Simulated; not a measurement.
# RbCd4Te3, HSE06: a self-consistent calculation at fixed positions

Program: an electronic-structure code (development build), plane waves with its own PAW datasets. The cell is a known structure type with other elements put in, then strained and with its atoms displaced. It was generated, and needn't be a real material.

## Input

Lengths are in Å, energies in eV and positions fractional. Keys for the starting density, mixing and convergence are left out.

```yaml
crystal:
  lattice:
    - [4.771993, 0.013552, 0.010155]
    - [-2.37426, 4.120141, -0.066679]
    - [-2.354139, 1.173117, 13.73434]
  atoms:
    - { symbol: Rb, position: [0.475746, 0.467459, 0.491706] }
    - { symbol: Cd, position: [0.112448, 0.918712, 0.242596] }
    - { symbol: Cd, position: [0.925586, 0.115431, 0.738276] }
    - { symbol: Cd, position: [0.34296, 0.713384, 0.910234] }
    - { symbol: Cd, position: [0.685951, 0.312405, 0.105631] }
    - { symbol: Te, position: [0.239229, 0.834381, 0.699231] }
    - { symbol: Te, position: [0.797784, 0.297694, 0.321808] }
    - { symbol: Te, position: [0.963771, 0.02311, 0.983964] }
kpoints:
  mp_grid: { grid: [3, 3, 1], shift: [0, 0, 0] }
magnetization:
  spin_polarized: false
scf:
  occupations: { method: fermi_dirac }
hamiltonian:
  pseudopotentials: { kind: paw }
  xc: hse06
basis:
  ecutwfc: 420
```

## Result

The hybrid ran on the mesh above. Its free energy and density were then corrected to a 5×5×2 mesh, by adding the change that a PBE run showed between the two meshes.

- Free energy: -57256.9380 eV per cell, -7157.1173 eV per atom (its zero depends on the PAW datasets)
- Valence electrons: 137
- k-points at the start of the run: 5
- Spin: not polarised

Electrons near each atom are the smooth valence density's integral over a sphere (radii in Å: Rb 1.40, Cd 1.40, Te 1.40). The spheres may overlap, only waves up to 11 Å⁻¹ are summed, and the values aren't ionic charges.

| Atom | Electrons |
|---|---|
| Rb 1 | 7.47 |
| Cd 2 | 18.65 |
| Cd 3 | 18.73 |
| Cd 4 | 18.71 |
| Cd 5 | 18.65 |
| Te 6 | 14.21 |
| Te 7 | 14.18 |
| Te 8 | 14.09 |

Long-wave Fourier components of the smooth valence density, as its integral over the cell times exp(-iG·r), in electrons:

| h k l | d, Å | Re | Im |
|---|---|---|---|
| 0 0 1 | 13.755 | 26.7 | 0.22 |
| 0 0 2 | 6.878 | -23.0 | 0.73 |
| 0 0 3 | 4.585 | 20.8 | -0.24 |
| 0 1 0 | 4.117 | 24.6 | -6.04 |
| 1 0 0 | 4.116 | 21.4 | -0.44 |
| 1 -1 -1 | 4.093 | 32.1 | 2.09 |
| 1 0 -1 | 4.069 | -17.2 | 1.27 |
| 1 -1 0 | 4.055 | -15.6 | -2.63 |
| 0 1 1 | 4.023 | -9.97 | 13.8 |
| 0 1 -1 | 3.870 | 26.4 | -6.04 |
| 1 0 1 | 3.829 | 20.9 | 1.81 |
| 1 -1 -2 | 3.803 | 36.6 | 12.3 |
| 1 0 -2 | 3.718 | -36.8 | 6.02 |
| 1 -1 1 | 3.714 | -40.0 | 8.64 |

This state isn't known to be the ground state.
